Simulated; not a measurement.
# Mg11S12, r2SCAN: a self-consistent calculation at fixed positions

Program: an electronic-structure code (development build), plane waves with its own PAW datasets. The cell is a crystal's, with a point defect. It was generated, and needn't be a real material.

## Input

Lengths are in Å, energies in eV and positions fractional. Keys for the starting density, mixing and convergence are left out.

```yaml
crystal:
  lattice:
    - [0.0, 5.15232814, 5.15232814]
    - [5.15232814, 0.0, 5.15232814]
    - [7.72849221, 7.72849221, 0.0]
  atoms:
    - { symbol: Mg, position: [0.0, 0.0, 0.333333333] }
    - { symbol: Mg, position: [0.0, 0.0, 0.666666667] }
    - { symbol: Mg, position: [0.0, 0.5, 0.0] }
    - { symbol: Mg, position: [0.0, 0.5, 0.333333333] }
    - { symbol: Mg, position: [0.0, 0.5, 0.666666667] }
    - { symbol: Mg, position: [0.5, 0.0, 0.0] }
    - { symbol: Mg, position: [0.5, 0.0, 0.333333333] }
    - { symbol: Mg, position: [0.5, 0.0, 0.666666667] }
    - { symbol: Mg, position: [0.5, 0.5, 0.0] }
    - { symbol: Mg, position: [0.5, 0.5, 0.333333333] }
    - { symbol: Mg, position: [0.5, 0.5, 0.666666667] }
    - { symbol: S, position: [0.25, 0.25, 0.166666667] }
    - { symbol: S, position: [0.25, 0.25, 0.5] }
    - { symbol: S, position: [0.251472066, 0.251472066, 0.832351956], spin: 0.3333 }
    - { symbol: S, position: [0.251472066, 0.748527934, 0.167648044], spin: 0.3333 }
    - { symbol: S, position: [0.25, 0.75, 0.5] }
    - { symbol: S, position: [0.251472066, 0.748527934, 0.832351956], spin: 0.3333 }
    - { symbol: S, position: [0.748527934, 0.251472066, 0.167648044], spin: 0.3333 }
    - { symbol: S, position: [0.75, 0.25, 0.5] }
    - { symbol: S, position: [0.748527934, 0.251472066, 0.832351956], spin: 0.3333 }
    - { symbol: S, position: [0.748527934, 0.748527934, 0.167648044], spin: 0.3333 }
    - { symbol: S, position: [0.75, 0.75, 0.5] }
    - { symbol: S, position: [0.75, 0.75, 0.833333333] }
kpoints:
  mp_grid: { grid: [3, 3, 2], shift: [0.0, 0.0, 0.5] }
magnetization:
  spin_polarized: true
scf:
  occupations: { method: fermi_dirac, width: 0.091 }
hamiltonian:
  pseudopotentials: { kind: paw }
  xc: r2scan
basis:
  ecutwfc: 500
```

## Result

- Free energy: -32094.5091 eV per cell, -1395.4134 eV per atom (its zero depends on the PAW datasets)
- Energy extrapolated to zero smearing: -32094.3782 eV per cell
- Valence electrons: 182
- k-points at the start of the run: 6
- Spin: collinear
- Total spin moment of the cell: about 0.1 μB

Electrons near each atom are the smooth valence density's integral over a sphere (radii in Å: Mg 1.40, S 1.32). The spheres may overlap, only waves up to 11 Å⁻¹ are summed, and the values aren't ionic charges. The spin moments are the program's own, from other spheres that don't overlap.

| Atom | Electrons | Spin moment, μB |
|---|---|---|
| Mg 1 | 8.99 | 0.00 |
| Mg 2 | 8.99 | 0.00 |
| Mg 3 | 8.98 | 0.00 |
| Mg 4 | 8.99 | 0.00 |
| Mg 5 | 8.99 | 0.00 |
| Mg 6 | 8.98 | 0.00 |
| Mg 7 | 8.99 | 0.00 |
| Mg 8 | 8.99 | 0.00 |
| Mg 9 | 8.98 | 0.00 |
| Mg 10 | 9.04 | 0.00 |
| Mg 11 | 9.04 | 0.00 |
| S 12 | 5.52 | 0.00 |
| S 13 | 5.53 | 0.00 |
| S 14 | 5.41 | 0.01 |
| S 15 | 5.41 | 0.01 |
| S 16 | 5.53 | 0.00 |
| S 17 | 5.41 | 0.01 |
| S 18 | 5.41 | 0.01 |
| S 19 | 5.53 | 0.00 |
| S 20 | 5.41 | 0.01 |
| S 21 | 5.41 | 0.01 |
| S 22 | 5.53 | 0.00 |
| S 23 | 5.52 | 0.00 |

Long-wave Fourier components of the smooth valence density, as its integral over the cell times exp(-iG·r), in electrons:

| h k l | d, Å | Re | Im |
|---|---|---|---|
| 0 0 1 | 8.924 | -9.52 | 0.00 |
| 1 1 1 | 6.310 | -9.09 | 0.00 |
| 1 0 0 | 5.949 | -9.07 | 0.00 |
| 1 0 1 | 5.949 | -8.83 | 0.00 |
| 0 1 0 | 5.949 | -9.07 | 0.00 |
| 0 1 1 | 5.949 | -8.83 | 0.00 |
| 1 1 0 | 5.152 | -8.38 | 0.00 |
| 1 1 2 | 5.152 | -8.75 | 0.00 |
| 0 0 2 | 4.462 | -8.45 | 0.00 |
| 1 0 2 | 4.329 | -7.90 | 0.00 |
| 1 0 -1 | 4.329 | -8.17 | 0.00 |
| 0 1 2 | 4.329 | -7.90 | 0.00 |
| 0 1 -1 | 4.329 | -8.17 | 0.00 |
| 1 1 -1 | 3.643 | -7.48 | 0.00 |

This state isn't known to be the ground state.
